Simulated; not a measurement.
# Co2Bi2S2, r2SCAN: a self-consistent calculation at fixed positions

Program: an electronic-structure code (development build), plane waves with its own PAW datasets. The cell is a known structure type with other elements put in, then strained and with its atoms displaced. It was generated, and needn't be a real material.

## Input

Lengths are in Å, energies in eV and positions fractional. Keys for the starting density, mixing and convergence are left out.

```yaml
crystal:
  lattice:
    - [4.806206, 0.001691, -0.001667]
    - [0.00203, 5.775982, -0.000574]
    - [-0.001234, -0.000354, 3.564536]
  atoms:
    - { symbol: Co, position: [0.284786, 0.001363, 0.975963] }
    - { symbol: Co, position: [0.70145, 0.529133, 0.514573] }
    - { symbol: Bi, position: [0.031032, 0.374235, 0.017185] }
    - { symbol: Bi, position: [0.973863, 0.898156, 0.496134] }
    - { symbol: S, position: [0.434017, 0.63407, 0.011347] }
    - { symbol: S, position: [0.531314, 0.153195, 0.522383] }
kpoints:
  mp_grid: { grid: [4, 3, 5], shift: [0.5, 0.0, 0.0] }
magnetization:
  spin_polarized: false
scf:
  occupations: { method: fermi_dirac }
  lower_state_search: "off"
hamiltonian:
  pseudopotentials: { kind: paw }
  xc: r2scan
basis:
  ecutwfc: 500
```

## Result

- Free energy: -36896.9340 eV per cell, -6149.4890 eV per atom (its zero depends on the PAW datasets)
- Energy extrapolated to zero smearing: -36896.9144 eV per cell
- Valence electrons: 76
- k-points at the start of the run: 30
- Spin: not polarised

Electrons near each atom are the smooth valence density's integral over a sphere (radii in Å: Co 1.39, Bi 1.40, S 1.32). The spheres may overlap, only waves up to 11 Å⁻¹ are summed, and the values aren't ionic charges.

| Atom | Electrons |
|---|---|
| Co 1 | 17.48 |
| Co 2 | 17.20 |
| Bi 3 | 13.14 |
| Bi 4 | 13.16 |
| S 5 | 5.62 |
| S 6 | 5.56 |

Long-wave Fourier components of the smooth valence density, as its integral over the cell times exp(-iG·r), in electrons:

| h k l | d, Å | Re | Im |
|---|---|---|---|
| 0 1 0 | 5.776 | 1.03 | 0.97 |
| 1 0 0 | 4.806 | 6.33 | -1.56 |
| 1 1 0 | 3.696 | -0.99 | -24.1 |
| 1 -1 0 | 3.693 | 5.42 | -21.4 |
| 0 0 1 | 3.564 | -0.12 | 2.34 |
| 0 1 -1 | 3.034 | 10.1 | -10.3 |
| 0 1 1 | 3.033 | 9.59 | -7.13 |
| 0 2 0 | 2.888 | 25.0 | 5.44 |
| 1 0 -1 | 2.864 | 0.63 | -26.0 |
| 1 0 1 | 2.862 | 1.63 | -29.7 |
| 1 1 -1 | 2.567 | -13.5 | -10.6 |
| 1 -1 -1 | 2.565 | -18.6 | 10.3 |
| 1 1 1 | 2.565 | -9.10 | -10.6 |
| 1 -1 1 | 2.564 | -11.7 | 10.6 |

This state isn't known to be the ground state.
